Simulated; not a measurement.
# Tl8Rb2Au2, r2SCAN: a self-consistent calculation at fixed positions

Program: an electronic-structure code (development build), plane waves with its own PAW datasets. The cell is a known structure type with other elements put in, then strained and with its atoms displaced. It was generated, and needn't be a real material.

## Input

Lengths are in Å, energies in eV and positions fractional. Keys for the starting density, mixing and convergence are left out.

```yaml
crystal:
  lattice:
    - [-0.115312, 6.155137, 0.061157]
    - [1.447259, -3.040555, 6.313468]
    - [9.95836, -0.190689, 0.026494]
  atoms:
    - { symbol: Tl, position: [0.326174, 0.043109, 0.141136] }
    - { symbol: Tl, position: [0.780819, 0.965802, 0.354483] }
    - { symbol: Tl, position: [0.710826, 0.964687, 0.855846] }
    - { symbol: Tl, position: [0.204187, 0.032761, 0.646797] }
    - { symbol: Rb, position: [0.71853, 0.499634, 0.74522] }
    - { symbol: Rb, position: [0.276108, 0.511983, 0.244402] }
    - { symbol: Tl, position: [0.165709, 0.366129, 0.941352] }
    - { symbol: Tl, position: [0.289927, 0.615564, 0.570561] }
    - { symbol: Tl, position: [0.826546, 0.630324, 0.069488] }
    - { symbol: Tl, position: [0.691546, 0.373503, 0.43418] }
    - { symbol: Au, position: [0.996326, 0.010831, 0.998074] }
    - { symbol: Au, position: [0.517734, 0.016348, 0.503462] }
kpoints:
  mp_grid: { grid: [3, 3, 2], shift: [0.0, 0.0, 0.5] }
magnetization:
  spin_polarized: false
scf:
  occupations: { method: fermi_dirac }
  lower_state_search: "off"
hamiltonian:
  pseudopotentials: { kind: paw }
  xc: r2scan
basis:
  ecutwfc: 500
```

## Result

- Free energy: -124542.2940 eV per cell, -10378.5245 eV per atom (its zero depends on the PAW datasets)
- Energy extrapolated to zero smearing: -124542.1957 eV per cell
- Valence electrons: 160
- k-points at the start of the run: 9
- Spin: not polarised

Electrons near each atom are the smooth valence density's integral over a sphere (radii in Å: Tl 1.40, Rb 1.40, Au 1.40). The spheres may overlap, only waves up to 11 Å⁻¹ are summed, and the values aren't ionic charges.

| Atom | Electrons |
|---|---|
| Tl 1 | 11.41 |
| Tl 2 | 11.38 |
| Tl 3 | 11.69 |
| Tl 4 | 11.34 |
| Rb 5 | 7.50 |
| Rb 6 | 7.50 |
| Tl 7 | 11.60 |
| Tl 8 | 11.35 |
| Tl 9 | 11.44 |
| Tl 10 | 11.56 |
| Au 11 | 18.88 |
| Au 12 | 18.46 |

Long-wave Fourier components of the smooth valence density, as its integral over the cell times exp(-iG·r), in electrons:

| h k l | d, Å | Re | Im |
|---|---|---|---|
| 0 0 1 | 9.716 | 0.70 | 0.38 |
| 0 1 0 | 6.339 | 31.3 | -3.48 |
| 0 1 1 | 5.931 | 1.19 | 1.32 |
| 1 0 0 | 5.578 | -0.97 | 3.15 |
| 1 -1 0 | 5.491 | 6.07 | 2.22 |
| 1 -1 -1 | 5.073 | 42.4 | 0.09 |
| 1 0 1 | 4.964 | 41.8 | 0.84 |
| 0 0 2 | 4.858 | 35.8 | -2.51 |
| 0 1 -1 | 4.849 | 0.84 | -0.51 |
| 1 0 -1 | 4.721 | 34.6 | -3.66 |
| 1 -1 1 | 4.533 | 33.5 | 3.86 |
| 0 1 2 | 4.337 | 26.1 | -2.51 |
| 1 -1 -2 | 3.901 | 27.5 | -0.41 |
| 1 0 2 | 3.773 | -28.2 | 2.48 |

This state isn't known to be the ground state.
